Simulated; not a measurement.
# Li4S4Rb4, PBE: a self-consistent calculation at fixed positions

Program: an electronic-structure code (development build), plane waves with its own PAW datasets. The cell is a known structure type with other elements put in, then strained and with its atoms displaced. It was generated, and needn't be a real material.

## Input

Lengths are in Å, energies in eV and positions fractional. Keys for the starting density, mixing and convergence are left out.

```yaml
crystal:
  lattice:
    - [7.139526, 0.03987, 0.026863]
    - [0.021355, 3.869638, 0.045416]
    - [0.036352, 0.114741, 9.836845]
  atoms:
    - { symbol: Li, position: [0.122445, 0.266345, 0.492728] }
    - { symbol: Li, position: [0.417245, 0.727296, 0.985634] }
    - { symbol: Li, position: [0.606605, 0.250719, 0.991417] }
    - { symbol: Li, position: [0.861416, 0.7506, 0.508775] }
    - { symbol: S, position: [0.287969, 0.148235, 0.98687] }
    - { symbol: S, position: [0.215373, 0.740977, 0.433259] }
    - { symbol: S, position: [0.831724, 0.190475, 0.544345] }
    - { symbol: S, position: [0.685417, 0.664686, 0.071552] }
    - { symbol: Rb, position: [0.98825, 0.203038, 0.185831] }
    - { symbol: Rb, position: [0.481751, 0.816797, 0.670483] }
    - { symbol: Rb, position: [0.463056, 0.209407, 0.326576] }
    - { symbol: Rb, position: [0.995576, 0.7262, 0.82318] }
kpoints:
  mp_grid: { grid: [3, 5, 2], shift: [0.0, 0.5, 0.0] }
magnetization:
  spin_polarized: false
scf:
  occupations: { method: cold, width: 0.1088 }
  lower_state_search: "off"
hamiltonian:
  pseudopotentials: { kind: paw }
  xc: pbe
basis:
  ecutwfc: 420
```

## Result

- Free energy: -17505.5517 eV per cell, -1458.7960 eV per atom (its zero depends on the PAW datasets)
- Energy extrapolated to zero smearing: -17505.5517 eV per cell
- Valence electrons: 72
- k-points at the start of the run: 16
- Spin: not polarised

Electrons near each atom are the smooth valence density's integral over a sphere (radii in Å: Li 1.40, S 1.32, Rb 1.40). The spheres may overlap, only waves up to 11 Å⁻¹ are summed, and the values aren't ionic charges.

| Atom | Electrons |
|---|---|
| Li 1 | 3.72 |
| Li 2 | 3.98 |
| Li 3 | 3.68 |
| Li 4 | 3.98 |
| S 5 | 5.48 |
| S 6 | 5.51 |
| S 7 | 5.57 |
| S 8 | 5.50 |
| Rb 9 | 7.53 |
| Rb 10 | 7.50 |
| Rb 11 | 7.57 |
| Rb 12 | 7.49 |

Long-wave Fourier components of the smooth valence density, as the integral over the cell of the density times exp(-iG·r), in electrons:

| h k l | d, Å | Re | Im |
|---|---|---|---|
| 0 0 1 | 9.835 | -0.69 | -2.73 |
| 1 0 0 | 7.139 | -0.10 | -2.22 |
| 1 0 1 | 5.797 | -3.04 | 1.68 |
| 1 0 -1 | 5.758 | -0.26 | 0.53 |
| 0 0 2 | 4.917 | 8.72 | -0.93 |
| 1 0 2 | 4.063 | 8.28 | 0.62 |
| 1 0 -2 | 4.036 | -11.1 | -0.83 |
| 0 1 0 | 3.869 | 5.41 | 0.36 |
| 0 1 1 | 3.629 | -16.1 | 0.28 |
| 0 1 -1 | 3.572 | 11.8 | 0.17 |
| 2 0 0 | 3.570 | 10.1 | 4.83 |
| 1 1 0 | 3.417 | -1.84 | -3.70 |
| 1 -1 0 | 3.386 | -1.34 | -1.13 |
| 2 0 1 | 3.363 | -0.50 | -1.66 |

This state isn't known to be the ground state.
